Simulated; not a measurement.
# SnErAu, r2SCAN +U with spin-orbit coupling: a self-consistent calculation at fixed positions

Program: an electronic-structure code (development build), plane waves with its own PAW datasets. The cell is strained, with displaced atoms. It was generated, and needn't be a real material.

## Input

Lengths are in Å, energies in eV and positions fractional. Keys for the starting density, mixing and convergence are left out.

```yaml
crystal:
  lattice:
    - [0.050426, 3.421596, 3.266535]
    - [3.312974, -0.033238, 3.350199]
    - [3.155489, 3.347775, 0.124247]
  atoms:
    - { symbol: Sn, position: [0.009858, 0.994526, 0.00296] }
    - { symbol: Er, position: [0.514144, 0.498535, 0.490204], spin: 3, spin_axis: [0.68565, 0.72743, 0.027] }
    - { symbol: Au, position: [0.252884, 0.258231, 0.249266] }
kpoints:
  mp_grid: { grid: [5, 5, 5], shift: [0.0, 0.5, 0.5] }
magnetization:
  noncollinear: true
  spin_orbit: true
scf:
  occupations: { method: fermi_dirac }
hamiltonian:
  pseudopotentials: { kind: paw_fr }
  xc: r2scan
  hubbard:
    projectors: all-electron-ortho-atomic
    sites: [{ species: Er, l: f, u_eff: 4.99 }]
basis:
  ecutwfc: 500
```

## Result

- Free energy: -31247.1301 eV per cell, -10415.7100 eV per atom (its zero depends on the PAW datasets)
- Energy extrapolated to zero smearing: -31247.1269 eV per cell
- Valence electrons: 55
- k-points at the start of the run: 125
- Spin: spinor wavefunctions
- Total spin moment of the cell: about (2.0, 2.1, 0.1) μB

Electrons near each atom are the smooth valence density's integral over a sphere (radii in Å: Sn 1.40, Er 1.40, Au 1.40). The spheres may overlap, only waves up to 11 Å⁻¹ are summed, and the values aren't ionic charges. The spin moments are the program's own, under a smooth weight round each atom that overlaps its neighbours', so an atom can show some of a neighbour's spin and they needn't add up to the total.

| Atom | Electrons | Spin moment (x, y, z), μB |
|---|---|---|
| Sn 1 | 12.37 | -0.01, -0.01, 0.00 |
| Er 2 | 19.87 | 1.99, 2.11, 0.08 |
| Au 3 | 18.13 | -0.01, -0.01, 0.00 |

Eigenvalues of the Hubbard occupation matrices (spin and orbital together):

- Er 2 4f: 0.00 0.01 0.01 1.00 1.00 1.00 1.00 1.00 1.00 1.00 1.00 1.00 1.00 1.00

Long-wave Fourier components of the smooth valence density, as its integral over the cell times exp(-iG·r), in electrons:

| h k l | d, Å | Re | Im |
|---|---|---|---|
| 0 1 0 | 3.898 | -7.41 | -14.0 |
| 1 1 1 | 3.847 | -5.74 | 13.9 |
| 1 0 0 | 3.759 | -6.81 | -13.0 |
| 0 0 1 | 3.650 | -6.47 | -14.8 |
| 1 0 1 | 3.400 | 11.5 | -1.00 |
| 1 1 0 | 3.241 | 11.2 | -0.55 |
| 0 1 1 | 3.203 | 11.1 | 1.77 |
| 1 -1 0 | 2.371 | 27.3 | -1.47 |
| 2 1 1 | 2.362 | 27.1 | -2.70 |
| 1 2 1 | 2.356 | 27.1 | -1.23 |
| 0 1 -1 | 2.330 | 26.8 | -0.80 |
| 1 1 2 | 2.294 | 26.3 | -0.40 |
| 1 0 -1 | 2.208 | 25.1 | -2.12 |
| 1 -1 1 | 2.054 | -4.77 | -7.43 |

This state isn't known to be the ground state. An open f shell has many self-consistent states, and a run often ends in a higher one.
